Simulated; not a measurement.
# Pr2O6Al2, PBE: a self-consistent calculation at fixed positions

Program: an electronic-structure code (development build), plane waves with its own PAW datasets. The cell is strained, with displaced atoms. It was generated, and needn't be a real material.

## Input

Lengths are in Å, energies in eV and positions fractional. Keys for the starting density, mixing and convergence are left out.

```yaml
crystal:
  lattice:
    - [2.634864, 1.575659, 4.203809]
    - [-2.57466, 1.481469, 4.200227]
    - [-0.051469, -3.137801, 4.230672]
  atoms:
    - { symbol: Pr, position: [0.253256, 0.242691, 0.250448] }
    - { symbol: Pr, position: [0.747384, 0.762709, 0.741602] }
    - { symbol: O, position: [0.800148, 0.711387, 0.248457] }
    - { symbol: O, position: [0.255605, 0.779173, 0.70392] }
    - { symbol: O, position: [0.718592, 0.245945, 0.795165] }
    - { symbol: O, position: [0.209789, 0.280307, 0.746815] }
    - { symbol: O, position: [0.758627, 0.219478, 0.272378] }
    - { symbol: O, position: [0.294548, 0.736004, 0.2164] }
    - { symbol: Al, position: [0.002171, 0.004528, 0.991534] }
    - { symbol: Al, position: [0.498127, 0.49982, 0.495029] }
kpoints:
  mp_grid: { grid: [4, 4, 4], shift: [0.0, 0.0, 0.5] }
magnetization:
  spin_polarized: false
scf:
  occupations: { method: fermi_dirac }
  lower_state_search: "off"
hamiltonian:
  pseudopotentials: { kind: paw }
  xc: pbe
basis:
  ecutwfc: 420
```

## Result

- Free energy: -18364.0657 eV per cell, -1836.4066 eV per atom (its zero depends on the PAW datasets)
- Energy extrapolated to zero smearing: -18363.6114 eV per cell
- Valence electrons: 68
- k-points at the start of the run: 32
- Spin: not polarised

Electrons near each atom are the smooth valence density's integral over a sphere (radii in Å: Pr 1.40, O 0.95, Al 1.40). The spheres may overlap, only waves up to 11 Å⁻¹ are summed, and the values aren't ionic charges.

| Atom | Electrons |
|---|---|
| Pr 1 | 10.47 |
| Pr 2 | 10.45 |
| O 3 | 5.82 |
| O 4 | 5.83 |
| O 5 | 5.85 |
| O 6 | 5.84 |
| O 7 | 5.83 |
| O 8 | 5.85 |
| Al 9 | 4.60 |
| Al 10 | 4.36 |

Long-wave Fourier components of the smooth valence density, as the integral over the cell of the density times exp(-iG·r), in electrons:

| h k l | d, Å | Re | Im |
|---|---|---|---|
| 0 0 1 | 4.393 | -0.18 | -0.27 |
| 1 0 0 | 4.330 | 0.26 | -0.02 |
| 0 1 0 | 4.212 | 0.41 | -0.12 |
| 1 1 1 | 4.211 | 0.53 | -0.05 |
| 0 1 1 | 3.736 | -3.13 | -0.26 |
| 1 1 0 | 3.730 | -2.89 | 0.05 |
| 1 0 1 | 3.667 | -3.10 | 0.68 |
| 1 0 -1 | 2.712 | 1.35 | 1.05 |
| 1 1 2 | 2.631 | 2.01 | 0.12 |
| 0 1 -1 | 2.629 | 1.06 | -1.82 |
| 1 -1 0 | 2.603 | 0.70 | 0.94 |
| 2 1 1 | 2.601 | 1.94 | 0.65 |
| 1 2 1 | 2.572 | 1.27 | -0.41 |
| 0 1 2 | 2.291 | 6.87 | 0.29 |

This state isn't known to be the ground state. Spin polarisation was switched off, and a magnetic state may lie much lower.
